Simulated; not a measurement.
# Ho4Fe8, PBE +U: a self-consistent calculation at fixed positions

Program: an electronic-structure code (development build), plane waves with its own PAW datasets. The cell matches entry 2002984 of the Crystallography Open Database, at 0.964 times its volume per atom.

## Input

Lengths are in Å, energies in eV and positions fractional. Keys for the starting density, mixing and convergence are left out.

```yaml
crystal:
  lattice:
    - [3.61006057, 3.61006057, 7.22012114]
    - [7.22012114, 3.61006057, 3.61006057]
    - [3.61006057, 7.22012114, 3.61006057]
  atoms:
    - { symbol: Ho, position: [0.0625, 0.0625, 0.0625], spin: 4.0 }
    - { symbol: Ho, position: [0.5625, 0.5625, 0.5625], spin: 4.0 }
    - { symbol: Ho, position: [0.4375, 0.4375, 0.4375], spin: 4.0 }
    - { symbol: Ho, position: [0.9375, 0.9375, 0.9375], spin: 4.0 }
    - { symbol: Fe, position: [0.25, 0.25, 0.25], spin: 4.0 }
    - { symbol: Fe, position: [0.75, 0.75, 0.75], spin: 4.0 }
    - { symbol: Fe, position: [0.0, 0.5, 0.0], spin: 4.0 }
    - { symbol: Fe, position: [0.5, 0.0, 0.5], spin: 4.0 }
    - { symbol: Fe, position: [0.0, 0.5, 0.5], spin: 4.0 }
    - { symbol: Fe, position: [0.5, 0.0, 0.0], spin: 4.0 }
    - { symbol: Fe, position: [0.0, 0.0, 0.5], spin: 4.0 }
    - { symbol: Fe, position: [0.5, 0.5, 0.0], spin: 4.0 }
kpoints:
  mp_grid: { grid: [4, 4, 4], shift: [0.5, 0.5, 0.5] }
magnetization:
  spin_polarized: true
scf:
  occupations: { method: fermi_dirac }
  lower_state_search: full
hamiltonian:
  pseudopotentials: { kind: paw }
  xc: pbe
  hubbard:
    projectors: all-electron-ortho-atomic
    sites:
      - { species: Fe, l: d, u_eff: 6.76 }
      - { species: Ho, l: f, u_eff: 2.15 }
basis:
  ecutwfc: 420
```

## Result

- Free energy: -81091.4384 eV per cell, -6757.6199 eV per atom (its zero depends on the PAW datasets)
- Energy extrapolated to zero smearing: -81091.2154 eV per cell
- Valence electrons: 212
- k-points at the start of the run: 32 (the crystal's symmetry wasn't imposed)
- Spin: collinear

Electrons near each atom are the smooth valence density's integral over a sphere (radii in Å: Ho 1.40, Fe 1.40). The spheres may overlap, only waves up to 11 Å⁻¹ are summed, and the values aren't ionic charges. The spin moments are the program's own, from other spheres that don't overlap.

| Atom | Electrons | Spin moment, μB |
|---|---|---|
| Ho 1 | 19.13 | 3.70 |
| Ho 2 | 19.13 | 3.70 |
| Ho 3 | 19.13 | 3.70 |
| Ho 4 | 19.13 | 3.70 |
| Fe 5 | 15.78 | -2.68 |
| Fe 6 | 15.78 | -2.68 |
| Fe 7 | 15.78 | 2.70 |
| Fe 8 | 15.78 | 2.70 |
| Fe 9 | 15.76 | -2.80 |
| Fe 10 | 15.76 | -2.80 |
| Fe 11 | 15.77 | 2.79 |
| Fe 12 | 15.77 | 2.79 |

Long-wave Fourier components of the smooth valence density, as its integral over the cell times exp(-iG·r), in electrons:

| h k l | d, Å | Re | Im |
|---|---|---|---|
| 0 1 1 | 4.168 | -7.22 | 0.00 |
| 1 0 1 | 4.168 | -7.22 | 0.00 |
| 1 1 0 | 4.168 | -7.22 | 0.00 |
| 2 2 2 | 4.168 | 7.20 | 0.00 |
| 1 2 1 | 3.610 | 0.04 | 0.00 |
| 0 1 -1 | 2.553 | 47.6 | 0.00 |
| 1 0 -1 | 2.553 | 47.7 | 0.00 |
| 1 -1 0 | 2.553 | 47.6 | 0.00 |
| 2 3 3 | 2.553 | -47.6 | 0.00 |
| 3 2 3 | 2.553 | -47.6 | 0.00 |
| 3 3 2 | 2.553 | -47.6 | 0.00 |
| 0 0 2 | 2.177 | 65.5 | 0.00 |
| 0 2 0 | 2.177 | 65.6 | 0.00 |
| 1 2 3 | 2.177 | -65.5 | 0.00 |

This state isn't known to be the ground state. An open f shell has many self-consistent states, and a run often ends in a higher one.
